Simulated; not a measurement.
# NiTe2, PBE with spin-orbit coupling: a self-consistent calculation at fixed positions

Program: an electronic-structure code (development build), plane waves with its own PAW datasets. The cell is a known structure type with other elements put in, at an estimated volume. It was generated, and needn't be a real material.

## Input

Lengths are in Å, energies in eV and positions fractional. Keys for the starting density, mixing and convergence are left out.

```yaml
crystal:
  lattice:
    - [1.95545713, 3.38695102, 0.0]
    - [-1.95545713, 3.38695102, 0.0]
    - [0.0, 0.0, 5.07309235]
  atoms:
    - { symbol: Ni, position: [0.0, 0.0, 0.0], spin: 2, spin_axis: [0.0, 0.0, 1.0] }
    - { symbol: Te, position: [0.3333, 0.3334, 0.25] }
    - { symbol: Te, position: [0.6667, 0.6666, 0.75] }
kpoints:
  mp_grid: { grid: [5, 5, 4], shift: [0.0, 0.0, 0.5] }
magnetization:
  noncollinear: true
  spin_orbit: true
scf:
  occupations: { method: fermi_dirac, width: 0.0332 }
hamiltonian:
  pseudopotentials: { kind: paw_fr }
  xc: pbe
basis:
  ecutwfc: 420
```

## Result

- Free energy: -19806.0467 eV per cell, -6602.0156 eV per atom (its zero depends on the PAW datasets)
- Energy extrapolated to zero smearing: -19806.0447 eV per cell
- Valence electrons: 50
- k-points at the start of the run: 30
- Spin: spinor wavefunctions, with every site's spin moment under 0.01 μB

Electrons near each atom are the smooth valence density's integral over a sphere (radii in Å: Ni 1.38, Te 1.40). The spheres may overlap, only waves up to 11 Å⁻¹ are summed, and the values aren't ionic charges.

| Atom | Electrons |
|---|---|
| Ni 1 | 17.85 |
| Te 2 | 14.13 |
| Te 3 | 14.13 |

Long-wave Fourier components of the smooth valence density, as its integral over the cell times exp(-iG·r), in electrons:

| h k l | d, Å | Re | Im |
|---|---|---|---|
| 0 0 1 | 5.073 | 16.1 | 0.00 |
| 0 1 0 | 3.387 | 4.07 | 0.00 |
| 1 0 0 | 3.387 | 4.09 | 0.00 |
| 1 1 0 | 3.387 | 4.09 | 0.00 |
| 0 1 1 | 2.817 | -2.13 | 0.00 |
| 0 1 -1 | 2.817 | 28.5 | 0.00 |
| 1 0 1 | 2.817 | -2.13 | 0.00 |
| 1 0 -1 | 2.817 | 28.5 | 0.00 |
| 1 1 1 | 2.817 | 28.5 | 0.00 |
| 1 1 -1 | 2.817 | -2.13 | 0.00 |
| 0 0 2 | 2.537 | -3.51 | 0.00 |
| 0 1 2 | 2.030 | 16.7 | 0.00 |
| 0 1 -2 | 2.030 | 16.7 | 0.00 |
| 1 0 2 | 2.030 | 16.7 | 0.00 |

This state isn't known to be the ground state.
